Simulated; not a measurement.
# GeP, PBEsol: a self-consistent calculation at fixed positions

Program: an electronic-structure code (development build), plane waves with its own PAW datasets. The cell is a known structure type with other elements put in, at an estimated volume. It was generated, and needn't be a real material.

## Input

Lengths are in Å, energies in eV and positions fractional. Keys for the starting density, mixing and convergence are left out.

```yaml
crystal:
  lattice:
    - [0.0, 3.610958, 0.0]
    - [3.610958, 0.0, 0.0]
    - [1.805479, 1.805479, -2.810251]
  atoms:
    - { symbol: Ge, position: [0.0, 0.0, 0.0] }
    - { symbol: P, position: [0.428, 0.428, 0.144] }
kpoints:
  mp_grid: { grid: [6, 6, 6], shift: [0.0, 0.0, 0.5] }
magnetization:
  spin_polarized: false
scf:
  occupations: { method: fermi_dirac, width: 0.027 }
  lower_state_search: "off"
hamiltonian:
  pseudopotentials: { kind: paw }
  xc: pbesol
basis:
  ecutwfc: 420
```

## Result

- Free energy: -4993.5322 eV per cell, -2496.7661 eV per atom (its zero depends on the PAW datasets)
- Energy extrapolated to zero smearing: -4993.5315 eV per cell
- Valence electrons: 19
- k-points at the start of the run: 28
- Spin: not polarised

Electrons near each atom are the smooth valence density's integral over a sphere (radii in Å: Ge 1.40, P 1.39). The spheres may overlap, only waves up to 11 Å⁻¹ are summed, and the values aren't ionic charges.

| Atom | Electrons |
|---|---|
| Ge 1 | 12.89 |
| P 2 | 4.56 |

Long-wave Fourier components of the smooth valence density, as its integral over the cell times exp(-iG·r), in electrons:

| h k l | d, Å | Re | Im |
|---|---|---|---|
| 0 1 0 | 3.038 | 8.07 | -0.79 |
| 0 1 1 | 3.038 | 8.07 | 0.79 |
| 1 0 0 | 3.038 | 8.07 | -0.79 |
| 1 0 1 | 3.038 | 8.07 | 0.79 |
| 0 0 1 | 2.810 | 10.2 | -1.20 |
| 1 1 1 | 2.553 | 9.83 | 0.00 |
| 1 -1 0 | 2.553 | 9.83 | 0.00 |
| 1 1 0 | 1.890 | 7.03 | 0.12 |
| 1 1 2 | 1.890 | 7.03 | -0.12 |
| 1 -1 1 | 1.890 | 7.03 | -0.12 |
| 1 -1 -1 | 1.890 | 7.03 | 0.12 |
| 0 2 1 | 1.806 | 6.72 | 0.00 |
| 2 0 1 | 1.806 | 6.72 | 0.00 |
| 0 1 2 | 1.663 | 6.20 | -0.13 |

This state isn't known to be the ground state.
